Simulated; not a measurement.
# Hg2Mo4, a composed functional: a self-consistent calculation at fixed positions

Program: an electronic-structure code (development build), plane waves with its own PAW datasets. The cell is a known structure type with other elements put in, at an estimated volume. It was generated, and needn't be a real material.

## Input

Lengths are in Å, energies in eV and positions fractional. Keys for the starting density, mixing and convergence are left out.

```yaml
crystal:
  lattice:
    - [3.50925642, 0.0, 0.0]
    - [0.0, 3.50925642, 0.0]
    - [0.0, 0.0, 10.01956091]
  atoms:
    - { symbol: Hg, position: [0.25, 0.75, 0.25] }
    - { symbol: Hg, position: [0.75, 0.25, 0.75] }
    - { symbol: Mo, position: [0.25, 0.25, 0.389] }
    - { symbol: Mo, position: [0.25, 0.25, 0.889] }
    - { symbol: Mo, position: [0.75, 0.75, 0.611] }
    - { symbol: Mo, position: [0.75, 0.75, 0.111] }
kpoints:
  mp_grid: { grid: [5, 5, 2], shift: [0.0, 0.0, 0.5] }
magnetization:
  spin_polarized: false
scf:
  occupations: { method: fermi_dirac }
  lower_state_search: "off"
hamiltonian:
  pseudopotentials: { kind: paw }
  xc: { exchange: r2scan, correlation: pbe }
basis:
  ecutwfc: 500
```

## Result

- Free energy: -47496.3284 eV per cell, -7916.0547 eV per atom (its zero depends on the PAW datasets)
- Energy extrapolated to zero smearing: -47496.1668 eV per cell
- Valence electrons: 96
- k-points at the start of the run: 6
- Spin: not polarised

Electrons near each atom are the smooth valence density's integral over a sphere (radii in Å: Hg 1.40, Mo 1.40). The spheres may overlap, only waves up to 11 Å⁻¹ are summed, and the values aren't ionic charges.

| Atom | Electrons |
|---|---|
| Hg 1 | 19.90 |
| Hg 2 | 19.90 |
| Mo 3 | 12.92 |
| Mo 4 | 12.92 |
| Mo 5 | 12.92 |
| Mo 6 | 12.92 |

Long-wave Fourier components of the smooth valence density, as its integral over the cell times exp(-iG·r), in electrons:

| h k l | d, Å | Re | Im |
|---|---|---|---|
| 0 0 2 | 5.010 | -25.4 | 0.00 |
| 0 1 1 | 3.312 | 26.8 | 0.00 |
| 0 1 -1 | 3.312 | -26.8 | 0.00 |
| 1 0 1 | 3.312 | -26.8 | 0.00 |
| 1 0 -1 | 3.312 | 26.8 | 0.00 |
| 0 1 2 | 2.874 | 28.8 | 0.00 |
| 0 1 -2 | 2.874 | -28.8 | 0.00 |
| 1 0 2 | 2.874 | 28.8 | 0.00 |
| 1 0 -2 | 2.874 | -28.8 | 0.00 |
| 0 0 4 | 2.505 | -2.48 | 0.00 |
| 1 1 0 | 2.481 | -3.90 | 0.00 |
| 1 -1 0 | 2.481 | 3.90 | 0.00 |
| 0 1 3 | 2.419 | -20.0 | 0.00 |
| 0 1 -3 | 2.419 | 20.0 | 0.00 |

This state isn't known to be the ground state.
